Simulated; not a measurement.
# Sr4Zn4As6, r2SCAN: a self-consistent calculation at fixed positions

Program: an electronic-structure code (development build), plane waves with its own PAW datasets. The cell is disordered. It was generated, and needn't be a real material.

## Input

Lengths are in Å, energies in eV and positions fractional. Keys for the starting density, mixing and convergence are left out.

```yaml
crystal:
  lattice:
    - [6.321533, -0.491138, 0.264188]
    - [0.456189, 6.850096, 1.058098]
    - [-0.368001, 0.527674, 8.632456]
  atoms:
    - { symbol: Sr, position: [0.094833, 0.995399, 0.251945] }
    - { symbol: Sr, position: [0.492042, 0.688341, 0.484889] }
    - { symbol: Sr, position: [0.170261, 0.946979, 0.724568] }
    - { symbol: Sr, position: [0.677715, 0.364298, 0.180961] }
    - { symbol: Zn, position: [0.984977, 0.637419, 0.534808] }
    - { symbol: Zn, position: [0.569759, 0.931715, 0.139666] }
    - { symbol: Zn, position: [0.293165, 0.657338, 0.082997] }
    - { symbol: Zn, position: [0.619924, 0.628806, 0.838818] }
    - { symbol: As, position: [0.892388, 0.764794, 0.019515] }
    - { symbol: As, position: [0.233044, 0.382327, 0.347753] }
    - { symbol: As, position: [0.715528, 0.069424, 0.819068] }
    - { symbol: As, position: [0.563628, 0.138664, 0.524896] }
    - { symbol: As, position: [0.373514, 0.218794, 0.936373] }
    - { symbol: As, position: [0.06868, 0.48762, 0.882135] }
kpoints:
  mp_grid: { grid: [3, 3, 2], shift: [0.0, 0.0, 0.0] }
magnetization:
  spin_polarized: false
scf:
  occupations: { method: fermi_dirac }
  lower_state_search: "off"
hamiltonian:
  pseudopotentials: { kind: paw }
  xc: r2scan
basis:
  ecutwfc: 500
```

## Result

- Free energy: -56714.2915 eV per cell, -4051.0208 eV per atom (its zero depends on the PAW datasets)
- Energy extrapolated to zero smearing: -56714.1876 eV per cell
- Valence electrons: 178
- k-points at the start of the run: 10
- Spin: not polarised

Electrons near each atom are the smooth valence density's integral over a sphere (radii in Å: Sr 1.40, Zn 1.40, As 1.40). The spheres may overlap, only waves up to 11 Å⁻¹ are summed, and the values aren't ionic charges.

| Atom | Electrons |
|---|---|
| Sr 1 | 8.04 |
| Sr 2 | 8.06 |
| Sr 3 | 8.05 |
| Sr 4 | 8.06 |
| Zn 5 | 11.00 |
| Zn 6 | 11.21 |
| Zn 7 | 11.17 |
| Zn 8 | 11.06 |
| As 9 | 14.13 |
| As 10 | 13.97 |
| As 11 | 13.86 |
| As 12 | 13.89 |
| As 13 | 13.96 |
| As 14 | 13.89 |

Long-wave Fourier components of the smooth valence density, as its integral over the cell times exp(-iG·r), in electrons:

| h k l | d, Å | Re | Im |
|---|---|---|---|
| 0 0 1 | 8.465 | 26.8 | 5.60 |
| 0 1 0 | 6.793 | -2.00 | 8.06 |
| 1 0 0 | 6.346 | -11.6 | -4.04 |
| 0 1 1 | 5.939 | -1.00 | 14.4 |
| 1 0 -1 | 5.089 | 17.0 | 1.10 |
| 1 0 1 | 5.066 | -11.7 | 7.44 |
| 0 1 -1 | 4.828 | -0.12 | 6.45 |
| 1 -1 0 | 4.645 | -9.18 | -1.79 |
| 1 1 0 | 4.629 | -27.0 | 38.1 |
| 1 -1 -1 | 4.350 | 0.48 | 8.70 |
| 1 1 1 | 4.322 | -9.23 | -2.09 |
| 0 0 2 | 4.232 | 18.3 | 15.6 |
| 0 1 2 | 3.986 | 11.2 | -5.35 |
| 1 1 -1 | 3.843 | -3.59 | 9.90 |

This state isn't known to be the ground state.
